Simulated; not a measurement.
# MnH3Tb, PBE: a self-consistent calculation at fixed positions

Program: an electronic-structure code (development build), plane waves with its own PAW datasets. The cell is a known structure type with other elements put in, at an estimated volume. It was generated, and needn't be a real material.

## Input

Lengths are in Å, energies in eV and positions fractional. Keys for the starting density, mixing and convergence are left out.

```yaml
crystal:
  lattice:
    - [3.69193159, 0.0, 0.0]
    - [0.0, 3.69193159, 0.0]
    - [0.0, 0.0, 3.69193159]
  atoms:
    - { symbol: Mn, position: [0.0, 0.0, 0.0] }
    - { symbol: H, position: [0.5, 0.0, 0.0] }
    - { symbol: H, position: [0.0, 0.5, 0.0] }
    - { symbol: H, position: [0.0, 0.0, 0.5] }
    - { symbol: Tb, position: [0.5, 0.5, 0.5] }
kpoints:
  mp_grid: { grid: [5, 5, 5], shift: [0.5, 0.5, 0.5] }
magnetization:
  spin_polarized: true
scf:
  occupations: { method: cold, width: 0.015 }
hamiltonian:
  pseudopotentials: { kind: paw }
  xc: pbe
basis:
  ecutwfc: 420
```

## Result

- Free energy: -13891.7026 eV per cell, -2778.3405 eV per atom (its zero depends on the PAW datasets)
- Energy extrapolated to zero smearing: -13891.7026 eV per cell
- Valence electrons: 37
- k-points at the start of the run: 63 (the crystal's symmetry wasn't imposed)
- Spin: collinear
- Total spin moment of the cell: about 8.2 μB

Electrons near each atom are the smooth valence density's integral over a sphere (radii in Å: Mn 1.40, H 0.66, Tb 1.40). The spheres may overlap, only waves up to 11 Å⁻¹ are summed, and the values aren't ionic charges. The spin moments are the program's own, from other spheres that don't overlap.

| Atom | Electrons | Spin moment, μB |
|---|---|---|
| Mn 1 | 14.66 | 2.02 |
| H 2 | 0.66 | 0.00 |
| H 3 | 0.66 | 0.00 |
| H 4 | 0.66 | 0.00 |
| Tb 5 | 16.72 | 5.67 |

Long-wave Fourier components of the smooth valence density, as its integral over the cell times exp(-iG·r), in electrons:

| h k l | d, Å | Re | Im |
|---|---|---|---|
| 0 0 1 | 3.692 | -0.83 | 0.00 |
| 0 1 0 | 3.692 | -0.83 | 0.00 |
| 1 0 0 | 3.692 | -0.83 | 0.00 |
| 0 1 1 | 2.611 | 19.1 | 0.00 |
| 0 1 -1 | 2.611 | 19.1 | 0.00 |
| 1 0 1 | 2.611 | 19.1 | 0.00 |
| 1 0 -1 | 2.611 | 19.1 | 0.00 |
| 1 1 0 | 2.611 | 19.1 | 0.00 |
| 1 -1 0 | 2.611 | 19.1 | 0.00 |
| 1 1 1 | 2.131 | -1.78 | 0.00 |
| 1 1 -1 | 2.131 | -1.78 | 0.00 |
| 1 -1 1 | 2.131 | -1.78 | 0.00 |
| 1 -1 -1 | 2.131 | -1.78 | 0.00 |
| 0 0 2 | 1.846 | 14.8 | 0.00 |

This state isn't known to be the ground state. An open f shell has many self-consistent states, and a run often ends in a higher one.
